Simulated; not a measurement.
# Os2Ti2, r2SCAN: a self-consistent calculation at fixed positions

Program: an electronic-structure code (development build), plane waves with its own PAW datasets. The cell is strained, with displaced atoms. It was generated, and needn't be a real material.

## Input

Lengths are in Å, energies in eV and positions fractional. Keys for the starting density, mixing and convergence are left out.

```yaml
crystal:
  lattice:
    - [6.004737, -0.029515, -0.164122]
    - [-0.014757, 3.040571, -0.045285]
    - [-0.082061, -0.045285, 3.032588]
  atoms:
    - { symbol: Os, position: [0.9887, 0.993768, 0.983054] }
    - { symbol: Os, position: [0.519081, 0.977815, 0.026753] }
    - { symbol: Ti, position: [0.258797, 0.472091, 0.518223] }
    - { symbol: Ti, position: [0.717855, 0.5767, 0.540305] }
kpoints:
  mp_grid: { grid: [3, 6, 6], shift: [0.5, 0.5, 0.5] }
magnetization:
  spin_polarized: false
scf:
  occupations: { method: fermi_dirac, width: 0.0361 }
  lower_state_search: "off"
hamiltonian:
  pseudopotentials: { kind: paw }
  xc: r2scan
basis:
  ecutwfc: 500
```

## Result

- Free energy: -27805.4633 eV per cell, -6951.3658 eV per atom (its zero depends on the PAW datasets)
- Energy extrapolated to zero smearing: -27805.4609 eV per cell
- Valence electrons: 56
- k-points at the start of the run: 54
- Spin: not polarised

Electrons near each atom are the smooth valence density's integral over a sphere (radii in Å: Os 1.40, Ti 1.40). The spheres may overlap, only waves up to 11 Å⁻¹ are summed, and the values aren't ionic charges.

| Atom | Electrons |
|---|---|
| Os 1 | 15.07 |
| Os 2 | 15.45 |
| Ti 3 | 11.34 |
| Ti 4 | 12.02 |

Long-wave Fourier components of the smooth valence density, as its integral over the cell times exp(-iG·r), in electrons:

| h k l | d, Å | Re | Im |
|---|---|---|---|
| 1 0 0 | 5.998 | -2.55 | 2.46 |
| 0 1 0 | 3.039 | 4.59 | 3.87 |
| 0 0 1 | 3.028 | 3.81 | 2.16 |
| 2 0 0 | 2.999 | 3.92 | -2.99 |
| 1 0 -1 | 2.765 | 2.56 | -0.09 |
| 1 -1 0 | 2.723 | 6.04 | 3.70 |
| 1 1 0 | 2.699 | -2.76 | 0.86 |
| 1 0 1 | 2.646 | 0.92 | 3.53 |
| 2 0 -1 | 2.192 | 21.5 | 3.09 |
| 0 1 -1 | 2.178 | 21.8 | 1.70 |
| 2 -1 0 | 2.147 | 19.3 | 1.01 |
| 2 1 0 | 2.123 | 21.5 | 0.38 |
| 0 1 1 | 2.114 | 20.0 | -2.46 |
| 2 0 1 | 2.075 | 20.0 | -1.19 |

This state isn't known to be the ground state.
